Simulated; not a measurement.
# C2BH5, PBE: a self-consistent calculation at fixed positions

Program: an electronic-structure code (development build), plane waves with its own PAW datasets. The system is an isolated atom, molecule or cluster in a periodic box.

## Input

Lengths are in Å, energies in eV and positions fractional. Keys for the starting density, mixing and convergence are left out.

```yaml
crystal:
  lattice:
    - [11.69639, 0.0, 0.0]
    - [0.0, 11.506709, 0.0]
    - [0.0, 0.0, 13.410572]
  atoms:
    - { symbol: C, position: [0.52922188, 0.557769363, 0.399720337] }
    - { symbol: C, position: [0.473900642, 0.548439048, 0.488946256] }
    - { symbol: B, position: [0.529306036, 0.47192859, 0.576856176] }
    - { symbol: H, position: [0.608535593, 0.519108424, 0.388468495] }
    - { symbol: H, position: [0.483193336, 0.602082544, 0.341426192] }
    - { symbol: H, position: [0.391464407, 0.584183071, 0.500880221] }
    - { symbol: H, position: [0.589575577, 0.397917456, 0.558758452] }
    - { symbol: H, position: [0.511552186, 0.500845915, 0.658573808] }
kpoints:
  mp_grid: { grid: [1, 1, 1], shift: [0.0, 0.0, 0.0] }
magnetization:
  spin_polarized: false
scf:
  occupations: { method: fermi_dirac, width: 0.0229 }
  lower_state_search: "off"
hamiltonian:
  pseudopotentials: { kind: paw }
  xc: pbe
basis:
  ecutwfc: 420
```

## Result

- Free energy: -735.9755 eV per cell, -91.9969 eV per atom (its zero depends on the PAW datasets)
- Energy extrapolated to zero smearing: -735.9755 eV per cell
- Valence electrons: 16
- k-points at the start of the run: 1
- Spin: not polarised

Electrons near each atom are the smooth valence density's integral over a sphere (radii in Å: C 1.06, B 1.15, H 0.66). The spheres may overlap, only waves up to 11 Å⁻¹ are summed, and the values aren't ionic charges.

| Atom | Electrons |
|---|---|
| C 1 | 4.55 |
| C 2 | 4.49 |
| B 3 | 3.34 |
| H 4 | 0.93 |
| H 5 | 0.89 |
| H 6 | 0.91 |
| H 7 | 0.84 |
| H 8 | 0.82 |

Long-wave Fourier components of the smooth valence density, as its integral over the cell times exp(-iG·r), in electrons:

| h k l | d, Å | Re | Im |
|---|---|---|---|
| 0 0 1 | 13.411 | -13.3 | -1.44 |
| 1 0 0 | 11.696 | -14.7 | 1.11 |
| 0 1 0 | 11.507 | -14.4 | 2.61 |
| 1 0 1 | 8.815 | 12.3 | 0.59 |
| 1 0 -1 | 8.815 | 12.0 | -2.04 |
| 0 1 1 | 8.733 | 13.7 | -0.93 |
| 0 1 -1 | 8.733 | 10.1 | -3.29 |
| 1 1 0 | 8.203 | 13.8 | -3.47 |
| 1 -1 0 | 8.203 | 12.6 | 1.45 |
| 1 1 1 | 6.997 | -13.4 | 1.88 |
| 1 1 -1 | 6.997 | -9.69 | 3.40 |
| 1 -1 1 | 6.997 | -8.85 | -2.70 |
| 1 -1 -1 | 6.997 | -11.8 | 0.03 |
| 0 0 2 | 6.705 | 7.09 | 2.07 |

This state isn't known to be the ground state.
